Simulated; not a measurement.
# NC2SnH6F, r2SCAN: a self-consistent calculation at fixed positions

Program: an electronic-structure code (development build), plane waves with its own PAW datasets. The system is an isolated atom, molecule or cluster in a periodic box.

## Input

Lengths are in Å, energies in eV and positions fractional. Keys for the starting density, mixing and convergence are left out.

```yaml
crystal:
  lattice:
    - [16.229497, 0.0, 0.0]
    - [0.0, 14.668729, 0.0]
    - [0.0, 0.0, 13.905043]
  atoms:
    - { symbol: "N", position: [0.497212532, 0.488247177, 0.459502632] }
    - { symbol: C, position: [0.464063633, 0.550663477, 0.537482437] }
    - { symbol: C, position: [0.373536417, 0.580368241, 0.506873474] }
    - { symbol: Sn, position: [0.597844299, 0.43716706, 0.476277664] }
    - { symbol: H, position: [0.454425614, 0.522243591, 0.609138566] }
    - { symbol: H, position: [0.499745762, 0.606328219, 0.544235935] }
    - { symbol: H, position: [0.334880675, 0.603280953, 0.56999184] }
    - { symbol: H, position: [0.379977365, 0.629487653, 0.460324148] }
    - { symbol: H, position: [0.349078451, 0.514248882, 0.47993205] }
    - { symbol: H, position: [0.633827122, 0.370512347, 0.390861434] }
    - { symbol: F, position: [0.665119325, 0.469237014, 0.59095103] }
kpoints:
  mp_grid: { grid: [1, 1, 1], shift: [0.0, 0.0, 0.0] }
magnetization:
  spin_polarized: false
scf:
  occupations: { method: fixed }
  lower_state_search: "off"
hamiltonian:
  pseudopotentials: { kind: paw }
  xc: r2scan
basis:
  ecutwfc: 500
```

## Result

- Free energy: -7829.0598 eV per cell, -711.7327 eV per atom (its zero depends on the PAW datasets)
- Valence electrons: 40
- k-points at the start of the run: 1
- Spin: not polarised

Electrons near each atom are the smooth valence density's integral over a sphere (radii in Å: N 1.02, C 1.06, Sn 1.40, H 0.66, F 0.96). The spheres may overlap, only waves up to 11 Å⁻¹ are summed, and the values aren't ionic charges.

| Atom | Electrons |
|---|---|
| N 1 | 5.03 |
| C 2 | 4.65 |
| C 3 | 4.63 |
| Sn 4 | 12.79 |
| H 5 | 0.89 |
| H 6 | 1.01 |
| H 7 | 0.83 |
| H 8 | 1.04 |
| H 9 | 0.85 |
| H 10 | 0.67 |
| F 11 | 6.69 |

Long-wave Fourier components of the smooth valence density, as its integral over the cell times exp(-iG·r), in electrons:

| h k l | d, Å | Re | Im |
|---|---|---|---|
| 1 0 0 | 16.230 | -30.5 | 8.15 |
| 0 1 0 | 14.669 | -36.3 | -2.31 |
| 0 0 1 | 13.905 | -36.9 | 1.97 |
| 1 1 0 | 10.882 | 35.0 | -6.31 |
| 1 -1 0 | 10.882 | 20.6 | -9.42 |
| 1 0 1 | 10.559 | 27.1 | -7.37 |
| 1 0 -1 | 10.559 | 29.6 | -6.52 |
| 0 1 1 | 10.091 | 32.2 | -0.15 |
| 0 1 -1 | 10.091 | 34.7 | 4.07 |
| 1 1 1 | 8.570 | -29.8 | 6.03 |
| 1 1 -1 | 8.570 | -35.1 | 4.71 |
| 1 -1 1 | 8.570 | -18.9 | 8.53 |
| 1 -1 -1 | 8.570 | -19.5 | 7.66 |
| 2 0 0 | 8.115 | 9.92 | -10.0 |

This state isn't known to be the ground state.
